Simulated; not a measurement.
# Li2SnCu, r2SCAN: a self-consistent calculation at fixed positions

Program: an electronic-structure code (development build), plane waves with its own PAW datasets. The cell matches entry 1525056 of the Crystallography Open Database, at 1.035 times its volume per atom.

## Input

Lengths are in Å, energies in eV and positions fractional. Keys for the starting density, mixing and convergence are left out.

```yaml
crystal:
  lattice:
    - [0.0, 3.1774, 3.1774]
    - [3.1774, 0.0, 3.1774]
    - [3.1774, 3.1774, 0.0]
  atoms:
    - { symbol: Li, position: [0.5, 0.5, 0.5] }
    - { symbol: Sn, position: [0.0, 0.0, 0.0] }
    - { symbol: Cu, position: [0.75, 0.75, 0.75] }
    - { symbol: Li, position: [0.25, 0.25, 0.25] }
kpoints:
  mp_grid: { grid: [5, 5, 5], shift: [0.0, 0.0, 0.0] }
magnetization:
  spin_polarized: false
scf:
  occupations: { method: gaussian, width: 0.1987 }
  lower_state_search: "off"
hamiltonian:
  pseudopotentials: { kind: paw }
  xc: r2scan
basis:
  ecutwfc: 500
```

## Result

- Free energy: -13081.5032 eV per cell, -3270.3758 eV per atom (its zero depends on the PAW datasets)
- Energy extrapolated to zero smearing: -13081.4895 eV per cell
- Valence electrons: 39
- k-points at the start of the run: 10
- Spin: not polarised

Electrons near each atom are the smooth valence density's integral over a sphere (radii in Å: Li 1.40, Sn 1.40, Cu 1.40). The spheres may overlap, only waves up to 11 Å⁻¹ are summed, and the values aren't ionic charges.

| Atom | Electrons |
|---|---|
| Li 1 | 2.70 |
| Sn 2 | 12.35 |
| Cu 3 | 18.49 |
| Li 4 | 2.84 |

Long-wave Fourier components of the smooth valence density, as its integral over the cell times exp(-iG·r), in electrons:

| h k l | d, Å | Re | Im |
|---|---|---|---|
| 0 0 1 | 3.669 | 7.48 | 13.7 |
| 0 1 0 | 3.669 | 7.48 | 13.7 |
| 1 0 0 | 3.669 | 7.48 | 13.7 |
| 1 1 1 | 3.669 | 7.48 | -13.7 |
| 0 1 1 | 3.177 | -6.39 | 0.00 |
| 1 0 1 | 3.177 | -6.39 | 0.00 |
| 1 1 0 | 3.177 | -6.39 | 0.00 |
| 1 2 1 | 2.247 | 21.5 | 0.00 |
| 2 1 1 | 2.247 | 21.5 | 0.00 |
| 0 1 -1 | 2.247 | 21.5 | 0.00 |
| 1 0 -1 | 2.247 | 21.5 | 0.00 |
| 1 1 2 | 2.247 | 21.5 | 0.00 |
| 1 -1 0 | 2.247 | 21.5 | 0.00 |
| 1 1 -1 | 1.916 | 3.43 | 9.51 |

This state isn't known to be the ground state.
